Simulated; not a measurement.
# Sb2, r2SCAN: a self-consistent calculation at fixed positions

Program: an electronic-structure code (development build), plane waves with its own PAW datasets. The cell is a known structure type with other elements put in, then strained and with its atoms displaced. It was generated, and needn't be a real material.

## Input

Lengths are in Å, energies in eV and positions fractional. Keys for the starting density, mixing and convergence are left out.

```yaml
crystal:
  lattice:
    - [0.056821, 0.059251, 3.152274]
    - [3.010471, -2.857924, 1.57391]
    - [2.99397, 2.898244, -1.469755]
  atoms:
    - { symbol: Sb, position: [0.944111, 0.948732, 0.000894] }
    - { symbol: Sb, position: [0.710937, 0.577099, 0.518754] }
kpoints:
  mp_grid: { grid: [6, 4, 4], shift: [0.0, 0.5, 0.5] }
magnetization:
  spin_polarized: false
scf:
  occupations: { method: fermi_dirac }
  lower_state_search: "off"
hamiltonian:
  pseudopotentials: { kind: paw }
  xc: r2scan
basis:
  ecutwfc: 500
```

## Result

- Free energy: -12997.3956 eV per cell, -6498.6978 eV per atom (its zero depends on the PAW datasets)
- Energy extrapolated to zero smearing: -12997.3798 eV per cell
- Valence electrons: 30
- k-points at the start of the run: 48
- Spin: not polarised

Electrons near each atom are the smooth valence density's integral over a sphere (radii in Å: Sb 1.40). The spheres may overlap, only waves up to 11 Å⁻¹ are summed, and the values aren't ionic charges.

| Atom | Electrons |
|---|---|
| Sb 1 | 13.12 |
| Sb 2 | 13.12 |

Long-wave Fourier components of the smooth valence density, as its integral over the cell times exp(-iG·r), in electrons:

| h k l | d, Å | Re | Im |
|---|---|---|---|
| 0 0 1 | 4.202 | 0.08 | 1.23 |
| 0 1 0 | 4.149 | 0.70 | 8.58 |
| 0 1 1 | 3.001 | 15.7 | -2.26 |
| 0 1 -1 | 2.906 | 16.2 | -0.32 |
| 1 1 0 | 2.830 | 4.61 | -2.94 |
| 1 0 0 | 2.813 | 5.83 | 11.0 |
| 1 0 -1 | 2.749 | 10.6 | -4.80 |
| 1 1 -1 | 2.727 | 7.32 | 13.2 |
| 0 0 2 | 2.101 | 12.2 | -1.51 |
| 1 1 1 | 2.092 | 6.96 | 9.56 |
| 0 2 0 | 2.074 | 8.27 | -1.35 |
| 1 0 1 | 2.068 | 6.44 | -3.94 |
| 1 2 0 | 2.043 | 7.21 | 9.50 |
| 1 -1 0 | 2.024 | 9.87 | -4.24 |

This state isn't known to be the ground state.
